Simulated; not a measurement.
# Pd4Nd2, r2SCAN: a self-consistent calculation at fixed positions

Program: an electronic-structure code (development build), plane waves with its own PAW datasets. The cell is a known structure type with other elements put in, then strained and with its atoms displaced. It was generated, and needn't be a real material.

## Input

Lengths are in Å, energies in eV and positions fractional. Keys for the starting density, mixing and convergence are left out.

```yaml
crystal:
  lattice:
    - [-2.241679, 3.474461, 3.683375]
    - [4.36782, 0.036205, -0.102592]
    - [2.299754, 3.540127, -3.7113]
  atoms:
    - { symbol: Pd, position: [0.224396, 0.152976, 0.891468] }
    - { symbol: Pd, position: [0.624992, 0.181059, 0.279407] }
    - { symbol: Pd, position: [0.771172, 0.814332, 0.120818] }
    - { symbol: Pd, position: [0.365286, 0.82532, 0.72076] }
    - { symbol: Nd, position: [0.773047, 0.535751, 0.720433] }
    - { symbol: Nd, position: [0.201713, 0.442059, 0.299811] }
kpoints:
  mp_grid: { grid: [4, 5, 4], shift: [0.5, 0.0, 0.5] }
magnetization:
  spin_polarized: false
scf:
  occupations: { method: methfessel_paxton, width: 0.0315 }
hamiltonian:
  pseudopotentials: { kind: paw }
  xc: r2scan
basis:
  ecutwfc: 500
```

## Result

- Free energy: -42630.6582 eV per cell, -7105.1097 eV per atom (its zero depends on the PAW datasets)
- Energy extrapolated to zero smearing: -42630.6580 eV per cell
- Valence electrons: 100
- k-points at the start of the run: 40
- Spin: not polarised

Electrons near each atom are the smooth valence density's integral over a sphere (radii in Å: Pd 1.40, Nd 1.40). The spheres may overlap, only waves up to 11 Å⁻¹ are summed, and the values aren't ionic charges.

| Atom | Electrons |
|---|---|
| Pd 1 | 17.63 |
| Pd 2 | 17.67 |
| Pd 3 | 17.66 |
| Pd 4 | 17.62 |
| Nd 5 | 11.61 |
| Nd 6 | 11.60 |

Long-wave Fourier components of the smooth valence density, as its integral over the cell times exp(-iG·r), in electrons:

| h k l | d, Å | Re | Im |
|---|---|---|---|
| 0 0 1 | 5.072 | 12.3 | -0.56 |
| 1 0 0 | 5.034 | -11.9 | -0.22 |
| 1 -1 -1 | 3.824 | 9.04 | -1.21 |
| 0 1 1 | 3.732 | -1.38 | 2.17 |
| 1 -1 0 | 3.678 | 0.56 | -3.51 |
| 0 1 0 | 3.668 | 9.12 | 0.01 |
| 1 0 -1 | 3.643 | -15.9 | 0.82 |
| 1 0 1 | 3.507 | 26.3 | -0.08 |
| 1 -1 -2 | 2.667 | 16.2 | 1.53 |
| 2 -1 -1 | 2.636 | -14.2 | 0.52 |
| 0 1 2 | 2.608 | 27.9 | -0.08 |
| 2 -1 0 | 2.562 | 23.5 | 2.66 |
| 1 1 0 | 2.551 | -13.7 | -2.54 |
| 1 1 1 | 2.547 | 23.2 | 0.72 |

This state isn't known to be the ground state.
